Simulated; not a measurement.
# SiC2H8, PBE: a self-consistent calculation at fixed positions

Program: an electronic-structure code (development build), plane waves with its own PAW datasets. The system is an isolated atom, molecule or cluster in a periodic box.

## Input

Lengths are in Å, energies in eV and positions fractional. Keys for the starting density, mixing and convergence are left out.

```yaml
crystal:
  lattice:
    - [12.865552, 0.0, 0.0]
    - [0.0, 11.445783, 0.0]
    - [0.0, 0.0, 12.060109]
  atoms:
    - { symbol: Si, position: [0.555080638, 0.522243619, 0.543845572] }
    - { symbol: C, position: [0.471663121, 0.552858364, 0.43225359] }
    - { symbol: C, position: [0.376630151, 0.457073806, 0.442573069] }
    - { symbol: H, position: [0.553571414, 0.404201, 0.586221852] }
    - { symbol: H, position: [0.66547236, 0.549243681, 0.521364054] }
    - { symbol: H, position: [0.534582855, 0.594759749, 0.643130695] }
    - { symbol: H, position: [0.507234438, 0.536444849, 0.356869305] }
    - { symbol: H, position: [0.434940011, 0.62397656, 0.428847356] }
    - { symbol: H, position: [0.346395009, 0.472323939, 0.510918583] }
    - { symbol: H, position: [0.411776462, 0.37602344, 0.4299209] }
    - { symbol: H, position: [0.33452764, 0.477575236, 0.360546558] }
kpoints:
  mp_grid: { grid: [1, 1, 1], shift: [0.0, 0.0, 0.0] }
magnetization:
  spin_polarized: false
scf:
  occupations: { method: fermi_dirac }
  lower_state_search: "off"
hamiltonian:
  pseudopotentials: { kind: paw }
  xc: pbe
basis:
  ecutwfc: 420
```

## Result

- Free energy: -1263.9874 eV per cell, -114.9079 eV per atom (its zero depends on the PAW datasets)
- Energy extrapolated to zero smearing: -1263.9874 eV per cell
- Valence electrons: 20
- k-points at the start of the run: 1
- Spin: not polarised

Electrons near each atom are the smooth valence density's integral over a sphere (radii in Å: Si 1.40, C 1.06, H 0.66). The spheres may overlap, only waves up to 11 Å⁻¹ are summed, and the values aren't ionic charges.

| Atom | Electrons |
|---|---|
| Si 1 | 4.42 |
| C 2 | 4.75 |
| C 3 | 4.67 |
| H 4 | 0.75 |
| H 5 | 0.73 |
| H 6 | 0.73 |
| H 7 | 0.95 |
| H 8 | 1.09 |
| H 9 | 1.11 |
| H 10 | 0.94 |
| H 11 | 0.81 |

Long-wave Fourier components of the smooth valence density, as its integral over the cell times exp(-iG·r), in electrons:

| h k l | d, Å | Re | Im |
|---|---|---|---|
| 1 0 0 | 12.866 | -16.2 | -3.18 |
| 0 0 1 | 12.060 | -17.1 | -2.74 |
| 0 1 0 | 11.446 | -17.8 | 0.96 |
| 1 0 1 | 8.799 | 10.9 | 4.77 |
| 1 0 -1 | 8.799 | 16.7 | 0.70 |
| 1 1 0 | 8.552 | 13.1 | 1.67 |
| 1 -1 0 | 8.552 | 15.5 | 4.10 |
| 0 1 1 | 8.302 | 15.1 | 1.89 |
| 0 1 -1 | 8.302 | 15.3 | -3.23 |
| 1 1 1 | 6.976 | -8.65 | -3.28 |
| 1 1 -1 | 6.976 | -13.6 | 0.13 |
| 1 -1 1 | 6.976 | -10.6 | -5.47 |
| 1 -1 -1 | 6.976 | -15.9 | -1.24 |
| 2 0 0 | 6.433 | 8.00 | 4.07 |

This state isn't known to be the ground state.
